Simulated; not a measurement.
# F6Cs2V, r2SCAN: a self-consistent calculation at fixed positions

Program: an electronic-structure code (development build), plane waves with its own PAW datasets. The cell is a known structure type with other elements put in, at an estimated volume. It was generated, and needn't be a real material.

## Input

Lengths are in Å, energies in eV and positions fractional. Keys for the starting density, mixing and convergence are left out.

```yaml
crystal:
  lattice:
    - [6.17293072, 0.0, 0.0]
    - [-3.08646536, 5.34591789, 0.0]
    - [0.0, 0.0, 4.83011752]
  atoms:
    - { symbol: F, position: [0.167, 0.833, 0.206] }
    - { symbol: F, position: [0.167, 0.334, 0.206] }
    - { symbol: F, position: [0.666, 0.833, 0.206] }
    - { symbol: F, position: [0.833, 0.167, 0.794] }
    - { symbol: F, position: [0.334, 0.167, 0.794] }
    - { symbol: F, position: [0.833, 0.666, 0.794] }
    - { symbol: Cs, position: [0.3333, 0.6667, 0.691] }
    - { symbol: Cs, position: [0.6667, 0.3333, 0.309] }
    - { symbol: V, position: [0.0, 0.0, 0.0] }
kpoints:
  mp_grid: { grid: [4, 4, 4], shift: [0.0, 0.0, 0.0] }
magnetization:
  spin_polarized: false
scf:
  occupations: { method: fermi_dirac }
  lower_state_search: "off"
hamiltonian:
  pseudopotentials: { kind: paw }
  xc: r2scan
basis:
  ecutwfc: 500
```

## Result

- Free energy: -19156.5192 eV per cell, -2128.5021 eV per atom (its zero depends on the PAW datasets)
- Energy extrapolated to zero smearing: -19156.3909 eV per cell
- Valence electrons: 73
- k-points at the start of the run: 24
- Spin: not polarised

Electrons near each atom are the smooth valence density's integral over a sphere (radii in Å: F 0.96, Cs 1.40, V 1.40). The spheres may overlap, only waves up to 11 Å⁻¹ are summed, and the values aren't ionic charges.

| Atom | Electrons |
|---|---|
| F 1 | 6.67 |
| F 2 | 6.67 |
| F 3 | 6.67 |
| F 4 | 6.67 |
| F 5 | 6.67 |
| F 6 | 6.67 |
| Cs 7 | 6.71 |
| Cs 8 | 6.71 |
| V 9 | 12.02 |

Long-wave Fourier components of the smooth valence density, as the integral over the cell of the density times exp(-iG·r), in electrons:

| h k l | d, Å | Re | Im |
|---|---|---|---|
| 1 0 0 | 5.346 | 10.9 | 0.00 |
| 0 1 0 | 5.346 | 10.9 | 0.00 |
| 1 -1 0 | 5.346 | 10.9 | 0.00 |
| 0 0 1 | 4.830 | 16.7 | 0.00 |
| 0 1 1 | 3.584 | 15.3 | 0.00 |
| 0 1 -1 | 3.584 | 8.60 | 0.00 |
| 1 0 1 | 3.584 | 8.60 | 0.00 |
| 1 0 -1 | 3.584 | 15.3 | 0.00 |
| 1 -1 1 | 3.584 | 15.4 | 0.00 |
| 1 -1 -1 | 3.584 | 8.60 | 0.00 |
| 1 1 0 | 3.087 | 3.30 | 0.00 |
| 1 -2 0 | 3.087 | 3.30 | 0.00 |
| 2 -1 0 | 3.087 | 3.30 | 0.00 |
| 2 0 0 | 2.673 | -10.3 | 0.00 |

This state isn't known to be the ground state.
